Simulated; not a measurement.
# ThPd2Ge2, a composed functional: a self-consistent calculation at fixed positions

Program: an electronic-structure code (development build), plane waves with its own PAW datasets. The cell matches entry 1539345 of the Crystallography Open Database, at 0.965 times its volume per atom.

## Input

Lengths are in Å, energies in eV and positions fractional. Keys for the starting density, mixing and convergence are left out.

```yaml
crystal:
  lattice:
    - [-2.12203305, 2.12203305, 4.99208892]
    - [2.12203305, -2.12203305, 4.99208892]
    - [2.12203305, 2.12203305, -4.99208892]
  atoms:
    - { symbol: Th, position: [0.0, 0.0, 0.0] }
    - { symbol: Pd, position: [0.75, 0.25, 0.5] }
    - { symbol: Pd, position: [0.25, 0.75, 0.5] }
    - { symbol: Ge, position: [0.375, 0.375, 0.0] }
    - { symbol: Ge, position: [0.625, 0.625, 0.0] }
kpoints:
  mp_grid: { grid: [5, 5, 6], shift: [0.5, 0.5, 0.5] }
magnetization:
  spin_polarized: false
scf:
  occupations: { method: fermi_dirac, width: 0.0435 }
  lower_state_search: "off"
hamiltonian:
  pseudopotentials: { kind: paw }
  xc: { exchange: b88, correlation: lda }
basis:
  ecutwfc: 420
```

## Result

- Free energy: -36159.4113 eV per cell, -7231.8823 eV per atom (its zero depends on the PAW datasets)
- Energy extrapolated to zero smearing: -36159.4037 eV per cell
- Valence electrons: 76
- k-points at the start of the run: 45
- Spin: not polarised

Electrons near each atom are the smooth valence density's integral over a sphere (radii in Å: Th 1.40, Pd 1.40, Ge 1.40). The spheres may overlap, only waves up to 11 Å⁻¹ are summed, and the values aren't ionic charges.

| Atom | Electrons |
|---|---|
| Th 1 | 8.52 |
| Pd 2 | 17.70 |
| Pd 3 | 17.70 |
| Ge 4 | 13.46 |
| Ge 5 | 13.46 |

Long-wave Fourier components of the smooth valence density, as its integral over the cell times exp(-iG·r), in electrons:

| h k l | d, Å | Re | Im |
|---|---|---|---|
| 1 1 -1 | 4.992 | -22.8 | 0.00 |
| 1 0 -1 | 3.906 | -9.76 | 0.00 |
| 0 1 0 | 3.906 | -9.76 | 0.00 |
| 0 1 -1 | 3.906 | -9.76 | 0.00 |
| 1 0 0 | 3.906 | -9.76 | 0.00 |
| 1 -1 0 | 3.001 | -0.26 | 0.00 |
| 0 0 1 | 3.001 | -0.26 | 0.00 |
| 2 1 -2 | 2.619 | 15.4 | 0.00 |
| 1 2 -2 | 2.619 | 15.4 | 0.00 |
| 1 2 -1 | 2.619 | 15.4 | 0.00 |
| 2 1 -1 | 2.619 | 15.4 | 0.00 |
| 0 2 -1 | 2.572 | 23.0 | 0.00 |
| 1 1 -2 | 2.572 | 23.0 | 0.00 |
| 2 0 -1 | 2.572 | 23.0 | 0.00 |

This state isn't known to be the ground state.
